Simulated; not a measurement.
# Ir8Er4, r2SCAN: a self-consistent calculation at fixed positions

Program: an electronic-structure code (development build), plane waves with its own PAW datasets. The cell is a slab in vacuum. It was generated, and needn't be a real material.

## Input

Lengths are in Å, energies in eV and positions fractional. Keys for the starting density, mixing and convergence are left out.

```yaml
crystal:
  lattice:
    - [5.283592, 0.0, 0.0]
    - [0.136733, 5.323914, 0.0]
    - [0.0, 0.0, 23.71748901]
  atoms:
    - { symbol: Ir, position: [0.556588, 0.69039, 0.36312829] }
    - { symbol: Ir, position: [0.051981, 0.19864, 0.51751075] }
    - { symbol: Ir, position: [0.796452, 0.938141, 0.44108435] }
    - { symbol: Ir, position: [0.302492, 0.450744, 0.60138219] }
    - { symbol: Ir, position: [0.313015, 0.938948, 0.44163274] }
    - { symbol: Ir, position: [0.820786, 0.453391, 0.60162734] }
    - { symbol: Ir, position: [0.558942, 0.188468, 0.35838533] }
    - { symbol: Ir, position: [0.06713, 0.690133, 0.52070245] }
    - { symbol: Er, position: [0.557685, 0.439674, 0.48177203] }
    - { symbol: Er, position: [0.049726, 0.957245, 0.64161468] }
    - { symbol: Er, position: [0.073356, 0.439873, 0.40409353] }
    - { symbol: Er, position: [0.549979, 0.95068, 0.56044193] }
kpoints:
  mp_grid: { grid: [4, 4, 1], shift: [0.0, 0.5, 0.0] }
magnetization:
  spin_polarized: false
scf:
  occupations: { method: fermi_dirac }
  lower_state_search: standard
hamiltonian:
  pseudopotentials: { kind: paw }
  xc: r2scan
efield:
  axis: 3
  dipole_correction: true
  amplitude: -0.066
basis:
  ecutwfc: 500
```

## Result

- Free energy: -143977.6013 eV per cell, -11998.1334 eV per atom (its zero depends on the PAW datasets)
- Energy extrapolated to zero smearing: -143976.7182 eV per cell
- Valence electrons: 224
- k-points at the start of the run: 8
- Spin: not polarised

Electrons near each atom are the smooth valence density's integral over a sphere (radii in Å: Ir 1.40, Er 1.40). The spheres may overlap, only waves up to 11 Å⁻¹ are summed, and the values aren't ionic charges.

| Atom | Electrons |
|---|---|
| Ir 1 | 15.92 |
| Ir 2 | 16.16 |
| Ir 3 | 16.12 |
| Ir 4 | 15.98 |
| Ir 5 | 16.15 |
| Ir 6 | 15.98 |
| Ir 7 | 15.84 |
| Ir 8 | 16.17 |
| Er 9 | 20.05 |
| Er 10 | 19.94 |
| Er 11 | 19.96 |
| Er 12 | 20.02 |

Long-wave Fourier components of the smooth valence density, as its integral over the cell times exp(-iG·r), in electrons:

| h k l | d, Å | Re | Im |
|---|---|---|---|
| 0 0 1 | 23.718 | -187 | -3.73 |
| 0 0 2 | 11.859 | 99.2 | 4.28 |
| 0 0 3 | 7.906 | -10.5 | -1.69 |
| 0 0 4 | 5.929 | -36.8 | -0.94 |
| 0 1 0 | 5.324 | -0.55 | -1.17 |
| 1 0 0 | 5.282 | -0.98 | -2.00 |
| 0 1 1 | 5.195 | -0.38 | 7.03 |
| 0 1 -1 | 5.195 | 3.90 | -5.17 |
| 1 0 1 | 5.156 | 7.69 | 26.6 |
| 1 0 -1 | 5.156 | -7.84 | -21.9 |
| 0 1 2 | 4.857 | -1.40 | -6.27 |
| 0 1 -2 | 4.857 | -5.04 | 5.71 |
| 1 0 2 | 4.825 | -6.52 | -29.8 |
| 1 0 -2 | 4.825 | 10.2 | 24.3 |

This state isn't known to be the ground state.
